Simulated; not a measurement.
# ZnPtC6N6, PBE: a self-consistent calculation at fixed positions

Program: an electronic-structure code (development build), plane waves with its own PAW datasets. The cell is strained, with displaced atoms. It was generated, and needn't be a real material.

## Input

Lengths are in Å, energies in eV and positions fractional. Keys for the starting density, mixing and convergence are left out.

```yaml
crystal:
  lattice:
    - [0.24516916, 5.42562004, 5.30636799]
    - [5.17886076, 0.19413314, 5.35740402]
    - [5.34927086, 5.64706617, 0.02372304]
  atoms:
    - { symbol: Zn, position: [0.49438491, 0.50657632, 0.50344708] }
    - { symbol: Pt, position: [0.99339604, 0.00275803, 0.0012415] }
    - { symbol: C, position: [0.19377855, 0.19464943, 0.81430419] }
    - { symbol: C, position: [0.7953472, 0.80082813, 0.20417003] }
    - { symbol: C, position: [0.8081891, 0.18564862, 0.19111161] }
    - { symbol: C, position: [0.18331583, 0.80948813, 0.80973346] }
    - { symbol: C, position: [0.19499019, 0.80188402, 0.18977611] }
    - { symbol: C, position: [0.81114398, 0.20693325, 0.79060261] }
    - { symbol: "N", position: [0.3052283, 0.27972706, 0.70442573] }
    - { symbol: "N", position: [0.69775094, 0.70683694, 0.30822903] }
    - { symbol: "N", position: [0.69826165, 0.29484944, 0.29212088] }
    - { symbol: "N", position: [0.29448934, 0.69148636, 0.70543148] }
    - { symbol: "N", position: [0.30208869, 0.70466495, 0.29108354] }
    - { symbol: "N", position: [0.69681906, 0.31014473, 0.70549272] }
kpoints:
  mp_grid: { grid: [3, 3, 3], shift: [0.0, 0.5, 0.0] }
magnetization:
  spin_polarized: false
scf:
  occupations: { method: fermi_dirac }
  lower_state_search: "off"
hamiltonian:
  pseudopotentials: { kind: paw }
  xc: pbe
basis:
  ecutwfc: 420
```

## Result

- Free energy: -19643.4244 eV per cell, -1403.1017 eV per atom (its zero depends on the PAW datasets)
- Energy extrapolated to zero smearing: -19643.4244 eV per cell
- Valence electrons: 84
- k-points at the start of the run: 14
- Spin: not polarised

Electrons near each atom are the smooth valence density's integral over a sphere (radii in Å: Zn 1.40, Pt 1.40, C 1.06, N 1.02). The spheres may overlap, only waves up to 11 Å⁻¹ are summed, and the values aren't ionic charges.

| Atom | Electrons |
|---|---|
| Zn 1 | 11.39 |
| Pt 2 | 17.59 |
| C 3 | 5.08 |
| C 4 | 5.19 |
| C 5 | 5.12 |
| C 6 | 4.78 |
| C 7 | 4.68 |
| C 8 | 4.90 |
| N 9 | 5.60 |
| N 10 | 5.70 |
| N 11 | 5.54 |
| N 12 | 5.40 |
| N 13 | 5.36 |
| N 14 | 5.51 |

Long-wave Fourier components of the smooth valence density, as its integral over the cell times exp(-iG·r), in electrons:

| h k l | d, Å | Re | Im |
|---|---|---|---|
| 1 1 1 | 6.293 | 4.80 | 0.56 |
| 0 0 1 | 6.252 | 4.05 | 0.16 |
| 0 1 0 | 5.990 | 3.72 | 0.08 |
| 1 0 0 | 5.912 | 3.25 | 0.36 |
| 1 0 1 | 5.426 | 44.0 | 0.17 |
| 1 1 0 | 5.319 | 43.4 | -0.02 |
| 0 1 1 | 5.129 | 43.5 | -1.80 |
| 1 1 2 | 3.883 | 14.0 | -1.97 |
| 0 1 -1 | 3.810 | 13.6 | -0.02 |
| 2 1 1 | 3.788 | 13.8 | 2.13 |
| 1 2 1 | 3.720 | 13.4 | -2.56 |
| 1 0 -1 | 3.666 | 14.0 | -0.12 |
| 1 -1 0 | 3.590 | 14.2 | 0.88 |
| 1 0 2 | 3.325 | 3.85 | 0.05 |

This state isn't known to be the ground state.
